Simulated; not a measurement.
# SrCu, PBE: a self-consistent calculation at fixed positions

Program: an electronic-structure code (development build), plane waves with its own PAW datasets. The system is an isolated atom, molecule or cluster in a periodic box.

## Input

Lengths are in Å, energies in eV and positions fractional. Keys for the starting density, mixing and convergence are left out.

```yaml
crystal:
  lattice:
    - [9.919926, 0.0, 0.0]
    - [0.0, 10.189976, 0.0]
    - [0.0, 0.0, 9.232589]
  atoms:
    - { symbol: Sr, position: [0.082682, 0.617962, 0.439761] }
    - { symbol: Cu, position: [0.931601, 0.278819, 0.445364] }
kpoints:
  mp_grid: { grid: [1, 1, 1], shift: [0.0, 0.0, 0.0] }
magnetization:
  spin_polarized: false
scf:
  occupations: { method: fermi_dirac }
  lower_state_search: "off"
hamiltonian:
  pseudopotentials: { kind: paw }
  xc: pbe
basis:
  ecutwfc: 420
```

## Result

- Free energy: -10165.2848 eV per cell, -5082.6424 eV per atom (its zero depends on the PAW datasets)
- Energy extrapolated to zero smearing: -10165.2109 eV per cell
- Valence electrons: 29
- k-points at the start of the run: 1
- Spin: not polarised

Electrons near each atom are the smooth valence density's integral over a sphere (radii in Å: Sr 1.40, Cu 1.40). The spheres may overlap, only waves up to 11 Å⁻¹ are summed, and the values aren't ionic charges.

| Atom | Electrons |
|---|---|
| Sr 1 | 7.86 |
| Cu 2 | 18.00 |

Long-wave Fourier components of the smooth valence density, as its integral over the cell times exp(-iG·r), in electrons:

| h k l | d, Å | Re | Im |
|---|---|---|---|
| 0 1 0 | 10.190 | -9.93 | -12.5 |
| 1 0 0 | 9.920 | 24.6 | 3.41 |
| 0 0 1 | 9.233 | -25.5 | -9.44 |
| 1 1 0 | 7.108 | 1.93 | -10.0 |
| 1 -1 0 | 7.108 | -18.3 | 13.1 |
| 0 1 1 | 6.842 | 4.57 | 15.1 |
| 0 1 -1 | 6.842 | 12.6 | 8.49 |
| 1 0 1 | 6.758 | -20.8 | -11.5 |
| 1 0 -1 | 6.758 | -22.9 | 4.66 |
| 1 1 1 | 5.632 | -5.06 | 9.00 |
| 1 1 -1 | 5.632 | 1.28 | 10.2 |
| 1 -1 1 | 5.632 | 20.4 | -5.98 |
| 1 -1 -1 | 5.632 | 11.9 | -18.1 |
| 0 2 0 | 5.095 | -15.5 | -0.70 |

This state isn't known to be the ground state.
